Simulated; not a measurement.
# Tl2Ga2S4, PBE0: a self-consistent calculation at fixed positions

Program: an electronic-structure code (development build), plane waves with its own PAW datasets. The cell is a known structure type with other elements put in, then strained and with its atoms displaced. It was generated, and needn't be a real material.

## Input

Lengths are in Å, energies in eV and positions fractional. Keys for the starting density, mixing and convergence are left out.

```yaml
crystal:
  lattice:
    - [-0.091463, 5.752376, -0.020718]
    - [5.851615, -0.091463, -0.013902]
    - [2.893715, 2.850783, -5.757384]
  atoms:
    - { symbol: Tl, position: [0.01573, 0.00866, 0.986324] }
    - { symbol: Tl, position: [0.742494, 0.251809, 0.497932] }
    - { symbol: Ga, position: [0.514605, 0.509155, 0.995004] }
    - { symbol: Ga, position: [0.244713, 0.717968, 0.504925] }
    - { symbol: S, position: [0.380332, 0.382695, 0.752842] }
    - { symbol: S, position: [0.634602, 0.142438, 0.233173] }
    - { symbol: S, position: [0.834459, 0.867588, 0.770167] }
    - { symbol: S, position: [0.11075, 0.625654, 0.240185] }
kpoints:
  mp_grid: { grid: [2, 2, 2], shift: [0, 0, 0] }
magnetization:
  spin_polarized: false
scf:
  occupations: { method: methfessel_paxton, width: 0.1562 }
hamiltonian:
  pseudopotentials: { kind: paw }
  xc: pbe0
basis:
  ecutwfc: 420
```

## Result

The hybrid ran on the mesh above. Its free energy and density were then corrected to a 4×4×3 mesh, by adding the change that a PBE run showed between the two meshes.

- Free energy: -34066.0161 eV per cell, -4258.2520 eV per atom (its zero depends on the PAW datasets)
- Valence electrons: 76
- k-points at the start of the run: 8
- Spin: not polarised

Electrons near each atom are the smooth valence density's integral over a sphere (radii in Å: Tl 1.40, Ga 1.40, S 1.32). The spheres may overlap, only waves up to 11 Å⁻¹ are summed, and the values aren't ionic charges.

| Atom | Electrons |
|---|---|
| Tl 1 | 11.48 |
| Tl 2 | 11.48 |
| Ga 3 | 11.97 |
| Ga 4 | 11.84 |
| S 5 | 5.47 |
| S 6 | 5.38 |
| S 7 | 5.43 |
| S 8 | 5.43 |

Long-wave Fourier components of the smooth valence density, as the integral over the cell of the density times exp(-iG·r), in electrons:

| h k l | d, Å | Re | Im |
|---|---|---|---|
| 0 0 1 | 5.740 | 1.44 | 1.51 |
| 0 1 1 | 5.222 | 0.72 | -0.01 |
| 0 1 0 | 5.202 | -3.94 | 0.88 |
| 1 0 1 | 5.156 | -0.55 | 0.68 |
| 1 0 0 | 5.126 | -1.61 | 0.29 |
| 1 -1 0 | 4.167 | -0.08 | 0.73 |
| 1 1 1 | 4.037 | -0.01 | -4.30 |
| 1 -1 1 | 3.375 | 33.2 | 11.6 |
| 1 -1 -1 | 3.369 | 35.5 | -15.0 |
| 1 1 2 | 3.316 | 34.6 | -10.9 |
| 1 1 0 | 3.289 | 33.2 | 12.0 |
| 0 1 2 | 3.209 | -3.32 | 3.14 |
| 1 0 2 | 3.196 | -2.67 | -1.53 |
| 0 1 -1 | 3.195 | 1.06 | -1.90 |

This state isn't known to be the ground state.
